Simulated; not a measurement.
# Be2Sn2Ba3, RPBE: a self-consistent calculation at fixed positions

Program: an electronic-structure code (development build), plane waves with its own PAW datasets. The cell is a known structure type with other elements put in, at an estimated volume. It was generated, and needn't be a real material.

## Input

Lengths are in Å, energies in eV and positions fractional. Keys for the starting density, mixing and convergence are left out.

```yaml
crystal:
  lattice:
    - [0.0, 0.0, 5.169519]
    - [4.540874, 0.0, 0.0]
    - [2.270437, 10.197692, -2.58476]
  atoms:
    - { symbol: Be, position: [0.4378, 0.0622, 0.8756] }
    - { symbol: Be, position: [0.5622, 0.9378, 0.1244] }
    - { symbol: Sn, position: [0.3629, 0.6371, 0.7258] }
    - { symbol: Sn, position: [0.6371, 0.3629, 0.2742] }
    - { symbol: Ba, position: [0.0, 0.5, 0.0] }
    - { symbol: Ba, position: [0.1829, 0.8171, 0.3658] }
    - { symbol: Ba, position: [0.8171, 0.1829, 0.6342] }
kpoints:
  mp_grid: { grid: [4, 4, 2], shift: [0.5, 0.5, 0.5] }
magnetization:
  spin_polarized: false
scf:
  occupations: { method: fermi_dirac }
  lower_state_search: "off"
hamiltonian:
  pseudopotentials: { kind: paw }
  xc: rpbe
basis:
  ecutwfc: 420
```

## Result

- Free energy: -30131.9025 eV per cell, -4304.5575 eV per atom (its zero depends on the PAW datasets)
- Energy extrapolated to zero smearing: -30131.8289 eV per cell
- Valence electrons: 62
- k-points at the start of the run: 16
- Spin: not polarised

Electrons near each atom are the smooth valence density's integral over a sphere (radii in Å: Be 1.31, Sn 1.40, Ba 1.40). The spheres may overlap, only waves up to 11 Å⁻¹ are summed, and the values aren't ionic charges.

| Atom | Electrons |
|---|---|
| Be 1 | 1.41 |
| Be 2 | 1.41 |
| Sn 3 | 12.28 |
| Sn 4 | 12.28 |
| Ba 5 | 7.34 |
| Ba 6 | 7.38 |
| Ba 7 | 7.38 |

Long-wave Fourier components of the smooth valence density, as its integral over the cell times exp(-iG·r), in electrons:

| h k l | d, Å | Re | Im |
|---|---|---|---|
| 0 0 1 | 10.198 | -4.36 | 0.00 |
| 0 0 2 | 5.099 | -16.9 | 0.00 |
| 1 0 0 | 5.011 | -5.59 | 0.00 |
| 1 0 -1 | 5.011 | -5.59 | 0.00 |
| 0 1 0 | 4.432 | -13.0 | 0.00 |
| 0 1 1 | 4.432 | -13.0 | 0.00 |
| 1 0 1 | 4.115 | 11.8 | 0.00 |
| 1 0 -2 | 4.115 | 11.8 | 0.00 |
| 0 1 2 | 3.776 | 3.27 | 0.00 |
| 0 1 -1 | 3.776 | 3.28 | 0.00 |
| 1 1 0 | 3.412 | 20.9 | 0.00 |
| 1 -1 -1 | 3.412 | 20.9 | 0.00 |
| 0 0 3 | 3.399 | 18.4 | 0.00 |
| 1 1 1 | 3.235 | -12.7 | 0.00 |

This state isn't known to be the ground state.
